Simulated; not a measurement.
# Pt4Si4Yb2, PBE: a self-consistent calculation at fixed positions

Program: an electronic-structure code (development build), plane waves with its own PAW datasets. The cell matches entry 1538211 of the Crystallography Open Database, at 1.028 times its volume per atom.

## Input

Lengths are in Å, energies in eV and positions fractional. Keys for the starting density, mixing and convergence are left out.

```yaml
crystal:
  lattice:
    - [-2.08005659, 2.08005659, 5.00023986]
    - [2.08005659, -2.08005659, 5.00023986]
    - [4.16011318, 4.16011318, -10.00047973]
  atoms:
    - { symbol: Pt, position: [0.75, 0.25, 0.25] }
    - { symbol: Pt, position: [0.75, 0.25, 0.75] }
    - { symbol: Pt, position: [0.25, 0.75, 0.25] }
    - { symbol: Pt, position: [0.25, 0.75, 0.75] }
    - { symbol: Si, position: [0.375, 0.375, 0.0] }
    - { symbol: Si, position: [0.375, 0.375, 0.5] }
    - { symbol: Si, position: [0.625, 0.625, 0.0] }
    - { symbol: Si, position: [0.625, 0.625, 0.5] }
    - { symbol: Yb, position: [0.0, 0.0, 0.0] }
    - { symbol: Yb, position: [0.0, 0.0, 0.5] }
kpoints:
  mp_grid: { grid: [5, 5, 3], shift: [0.5, 0.5, 0.0] }
magnetization:
  spin_polarized: true
scf:
  occupations: { method: fermi_dirac }
hamiltonian:
  pseudopotentials: { kind: paw }
  xc: pbe
basis:
  ecutwfc: 420
```

## Result

- Free energy: -80234.6536 eV per cell, -8023.4654 eV per atom (its zero depends on the PAW datasets)
- Energy extrapolated to zero smearing: -80234.4856 eV per cell
- Valence electrons: 136
- k-points at the start of the run: 24
- Spin: collinear, with every site's spin moment under 0.01 μB

Electrons near each atom are the smooth valence density's integral over a sphere (radii in Å: Pt 1.40, Si 1.40, Yb 1.40). The spheres may overlap, only waves up to 11 Å⁻¹ are summed, and the values aren't ionic charges.

| Atom | Electrons |
|---|---|
| Pt 1 | 17.27 |
| Pt 2 | 17.27 |
| Pt 3 | 17.27 |
| Pt 4 | 17.27 |
| Si 5 | 3.83 |
| Si 6 | 3.83 |
| Si 7 | 3.83 |
| Si 8 | 3.83 |
| Yb 9 | 22.01 |
| Yb 10 | 22.01 |

Long-wave Fourier components of the smooth valence density, as its integral over the cell times exp(-iG·r), in electrons:

| h k l | d, Å | Re | Im |
|---|---|---|---|
| 1 1 -2 | 5.000 | -18.4 | 0.00 |
| 0 1 -2 | 3.841 | 32.0 | 0.00 |
| 1 0 -2 | 3.841 | 32.0 | 0.00 |
| 0 1 0 | 3.841 | 32.0 | 0.00 |
| 1 0 0 | 3.841 | 32.0 | 0.00 |
| 1 -1 0 | 2.942 | -6.26 | 0.00 |
| 0 0 2 | 2.942 | -6.25 | 0.00 |
| 1 2 -4 | 2.601 | 31.7 | 0.00 |
| 1 2 -2 | 2.601 | 31.7 | 0.00 |
| 2 1 -4 | 2.601 | 31.7 | 0.00 |
| 2 1 -2 | 2.601 | 31.7 | 0.00 |
| 0 2 -2 | 2.535 | 65.6 | 0.00 |
| 1 1 -4 | 2.535 | 65.6 | 0.00 |
| 1 1 0 | 2.535 | 65.6 | 0.00 |

This state isn't known to be the ground state.
